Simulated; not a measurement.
# F12Au2O4, a composed functional: a self-consistent calculation at fixed positions

Program: an electronic-structure code (development build), plane waves with its own PAW datasets. The cell is a slab in vacuum. It was generated, and needn't be a real material.

## Input

Lengths are in Å, energies in eV and positions fractional. Keys for the starting density, mixing and convergence are left out.

```yaml
crystal:
  lattice:
    - [5.082977, 0.0, 0.0]
    - [-0.85695, 5.009983, 0.0]
    - [0.0, 0.0, 26.46100096]
  atoms:
    - { symbol: F, position: [0.941858, 0.206828, 0.32122746] }
    - { symbol: F, position: [0.741403, 0.124402, 0.50880876] }
    - { symbol: F, position: [0.9649, 0.761719, 0.39413198] }
    - { symbol: F, position: [0.756594, 0.684906, 0.58026408] }
    - { symbol: Au, position: [0.856318, 0.944512, 0.45105048] }
    - { symbol: Au, position: [0.654603, 0.867132, 0.63740898] }
    - { symbol: F, position: [0.123234, 0.831208, 0.4929886] }
    - { symbol: F, position: [0.922569, 0.765849, 0.67877255] }
    - { symbol: F, position: [0.576257, 0.059501, 0.40771778] }
    - { symbol: F, position: [0.38446, 0.988468, 0.59426582] }
    - { symbol: O, position: [0.525227, 0.437438, 0.34954225] }
    - { symbol: O, position: [0.327888, 0.354988, 0.53563815] }
    - { symbol: O, position: [0.376998, 0.528552, 0.36595737] }
    - { symbol: O, position: [0.183751, 0.458013, 0.55269758] }
    - { symbol: F, position: [0.599992, 0.618058, 0.46624608] }
    - { symbol: F, position: [0.401769, 0.544713, 0.65125541] }
    - { symbol: F, position: [0.107723, 0.272876, 0.43467222] }
    - { symbol: F, position: [0.903038, 0.205756, 0.6207135] }
kpoints:
  mp_grid: { grid: [4, 4, 1], shift: [0.0, 0.0, 0.0] }
magnetization:
  spin_polarized: false
scf:
  occupations: { method: fermi_dirac }
  lower_state_search: "off"
hamiltonian:
  pseudopotentials: { kind: paw }
  xc: { exchange: r2scan, correlation: pbe }
efield:
  axis: 3
  dipole_correction: true
  amplitude: -0.181
basis:
  ecutwfc: 500
```

## Result

- Free energy: -38276.9088 eV per cell, -2126.4949 eV per atom (its zero depends on the PAW datasets)
- Energy extrapolated to zero smearing: -38276.5987 eV per cell
- Valence electrons: 146
- k-points at the start of the run: 10
- Spin: not polarised

Electrons near each atom are the smooth valence density's integral over a sphere (radii in Å: F 0.96, Au 1.40, O 0.95). The spheres may overlap, only waves up to 11 Å⁻¹ are summed, and the values aren't ionic charges.

| Atom | Electrons |
|---|---|
| F 1 | 6.46 |
| F 2 | 6.70 |
| F 3 | 6.71 |
| F 4 | 6.65 |
| Au 5 | 18.40 |
| Au 6 | 18.24 |
| F 7 | 6.69 |
| F 8 | 6.70 |
| F 9 | 6.65 |
| F 10 | 6.67 |
| O 11 | 6.38 |
| O 12 | 6.27 |
| O 13 | 6.38 |
| O 14 | 6.27 |
| F 15 | 6.66 |
| F 16 | 6.67 |
| F 17 | 6.65 |
| F 18 | 6.64 |

Long-wave Fourier components of the smooth valence density, as its integral over the cell times exp(-iG·r), in electrons:

| h k l | d, Å | Re | Im |
|---|---|---|---|
| 0 0 1 | 26.461 | -115 | 8.07 |
| 0 0 2 | 13.230 | 44.5 | -7.26 |
| 0 0 3 | 8.820 | 14.8 | -4.07 |
| 0 0 4 | 6.615 | -31.1 | 19.0 |
| 0 0 5 | 5.292 | 12.5 | -27.5 |
| 1 0 0 | 5.010 | 3.99 | 26.3 |
| 0 1 0 | 5.010 | 17.3 | 15.3 |
| 1 0 1 | 4.923 | -8.81 | -27.2 |
| 1 0 -1 | 4.923 | 1.27 | -11.4 |
| 0 1 1 | 4.923 | -32.7 | -7.32 |
| 0 1 -1 | 4.923 | 0.77 | -15.2 |
| 1 0 2 | 4.686 | 9.11 | 16.4 |
| 1 0 -2 | 4.686 | 1.27 | -7.96 |
| 0 1 2 | 4.685 | 27.1 | -0.53 |

This state isn't known to be the ground state.
